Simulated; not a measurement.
# V2Pd4, a composed functional: a self-consistent calculation at fixed positions

Program: an electronic-structure code (development build), plane waves with its own PAW datasets. The cell is strained, with displaced atoms. It was generated, and needn't be a real material.

## Input

Lengths are in Å, energies in eV and positions fractional. Keys for the starting density, mixing and convergence are left out.

```yaml
crystal:
  lattice:
    - [0.006613, -0.011752, 3.798204]
    - [5.566731, 0.016263, 0.009697]
    - [1.400573, 4.190403, -1.909602]
  atoms:
    - { symbol: V, position: [0.027662, 0.011497, 0.974486] }
    - { symbol: V, position: [0.99935, 0.481626, 0.007499] }
    - { symbol: Pd, position: [0.369874, 0.307158, 0.69635] }
    - { symbol: Pd, position: [0.339095, 0.818888, 0.70822] }
    - { symbol: Pd, position: [0.647154, 0.161968, 0.301145] }
    - { symbol: Pd, position: [0.647834, 0.645803, 0.329907] }
kpoints:
  mp_grid: { grid: [4, 2, 3], shift: [0, 0, 0] }
magnetization:
  spin_polarized: false
scf:
  occupations: { method: fermi_dirac }
hamiltonian:
  pseudopotentials: { kind: paw }
  xc: { preset: r2scan0, exx: 0.166 }
basis:
  ecutwfc: 500
```

## Result

The hybrid ran on the mesh above. Its free energy and density were then corrected to a 5×4×4 mesh, by adding the change that an r2SCAN run showed between the two meshes.

- Free energy: -33771.7062 eV per cell, -5628.6177 eV per atom (its zero depends on the PAW datasets)
- Valence electrons: 98
- k-points at the start of the run: 14
- Spin: not polarised

Electrons near each atom are the smooth valence density's integral over a sphere (radii in Å: V 1.40, Pd 1.40). The spheres may overlap, only waves up to 11 Å⁻¹ are summed, and the values aren't ionic charges.

| Atom | Electrons |
|---|---|
| V 1 | 12.18 |
| V 2 | 12.11 |
| Pd 3 | 17.60 |
| Pd 4 | 17.49 |
| Pd 5 | 17.55 |
| Pd 6 | 17.46 |

Long-wave Fourier components of the smooth valence density, as the integral over the cell of the density times exp(-iG·r), in electrons:

| h k l | d, Å | Re | Im |
|---|---|---|---|
| 0 1 0 | 5.272 | -0.20 | -3.40 |
| 0 0 1 | 4.180 | 0.23 | 2.33 |
| 0 1 1 | 3.950 | 0.41 | 1.14 |
| 1 0 -1 | 3.466 | -9.81 | -4.03 |
| 1 0 0 | 3.450 | -13.2 | -1.24 |
| 1 1 0 | 3.087 | 2.15 | -2.77 |
| 1 -1 -1 | 3.083 | -4.53 | 0.20 |
| 0 1 -1 | 2.859 | 2.57 | -4.85 |
| 1 1 -1 | 2.740 | -0.33 | -3.42 |
| 1 -1 0 | 2.721 | -0.69 | -3.80 |
| 0 2 1 | 2.646 | -10.1 | -2.21 |
| 0 2 0 | 2.636 | -7.47 | -3.98 |
| 1 -1 -2 | 2.296 | 3.94 | -1.63 |
| 1 1 1 | 2.288 | 0.21 | -0.25 |

This state isn't known to be the ground state.
